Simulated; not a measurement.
# Ru2LiO6Ag3, PBE: a self-consistent calculation at fixed positions

Program: an electronic-structure code (development build), plane waves with its own PAW datasets. The cell is strained, with displaced atoms. It was generated, and needn't be a real material.

## Input

Lengths are in Å, energies in eV and positions fractional. Keys for the starting density, mixing and convergence are left out.

```yaml
crystal:
  lattice:
    - [2.557312, 4.459614, -0.05912]
    - [2.608021, -4.488943, 0.039205]
    - [1.771333, 0.058446, -6.20321]
  atoms:
    - { symbol: Ru, position: [0.328043, 0.663553, 0.005582] }
    - { symbol: Ru, position: [0.672893, 0.335043, 0.999977] }
    - { symbol: Li, position: [0.994998, 0.996544, 0.009726] }
    - { symbol: O, position: [0.390324, 0.383013, 0.850744] }
    - { symbol: O, position: [0.621345, 0.621045, 0.147313] }
    - { symbol: O, position: [0.718686, 0.073336, 0.827481] }
    - { symbol: O, position: [0.926167, 0.281359, 0.16279] }
    - { symbol: O, position: [0.278901, 0.92359, 0.167239] }
    - { symbol: O, position: [0.083676, 0.729055, 0.828721] }
    - { symbol: Ag, position: [0.822641, 0.172716, 0.498775] }
    - { symbol: Ag, position: [0.175567, 0.818402, 0.498751] }
    - { symbol: Ag, position: [0.510667, 0.507072, 0.498248] }
kpoints:
  mp_grid: { grid: [4, 4, 3], shift: [0.5, 0.5, 0.0] }
magnetization:
  spin_polarized: false
scf:
  occupations: { method: fermi_dirac }
  lower_state_search: "off"
hamiltonian:
  pseudopotentials: { kind: paw }
  xc: pbe
basis:
  ecutwfc: 420
```

## Result

- Free energy: -38132.1462 eV per cell, -3177.6789 eV per atom (its zero depends on the PAW datasets)
- Energy extrapolated to zero smearing: -38131.9706 eV per cell
- Valence electrons: 128
- k-points at the start of the run: 24
- Spin: not polarised

Electrons near each atom are the smooth valence density's integral over a sphere (radii in Å: Ru 1.40, Li 1.40, O 0.95, Ag 1.40). The spheres may overlap, only waves up to 11 Å⁻¹ are summed, and the values aren't ionic charges.

| Atom | Electrons |
|---|---|
| Ru 1 | 15.93 |
| Ru 2 | 15.92 |
| Li 3 | 3.86 |
| O 4 | 5.70 |
| O 5 | 5.72 |
| O 6 | 5.71 |
| O 7 | 5.75 |
| O 8 | 5.73 |
| O 9 | 5.70 |
| Ag 10 | 18.18 |
| Ag 11 | 18.20 |
| Ag 12 | 18.04 |

Long-wave Fourier components of the smooth valence density, as the integral over the cell of the density times exp(-iG·r), in electrons:

| h k l | d, Å | Re | Im |
|---|---|---|---|
| 0 0 1 | 6.195 | -3.08 | -0.79 |
| 1 -1 0 | 4.473 | -16.1 | -0.07 |
| 0 1 0 | 4.370 | -12.1 | 1.31 |
| 1 0 0 | 4.308 | -11.3 | 1.20 |
| 1 0 1 | 4.048 | -7.62 | -1.15 |
| 0 1 1 | 4.046 | -7.68 | -0.63 |
| 1 -1 1 | 3.665 | -5.90 | -0.07 |
| 1 -1 -1 | 3.589 | -6.67 | -0.02 |
| 0 1 -1 | 3.232 | -8.80 | -1.31 |
| 1 0 -1 | 3.180 | -7.34 | -0.66 |
| 0 0 2 | 3.098 | 48.1 | -0.65 |
| 1 0 2 | 2.883 | -7.85 | 0.54 |
| 0 1 2 | 2.864 | -8.39 | 0.66 |
| 1 -2 0 | 2.575 | -33.0 | 0.57 |

This state isn't known to be the ground state.
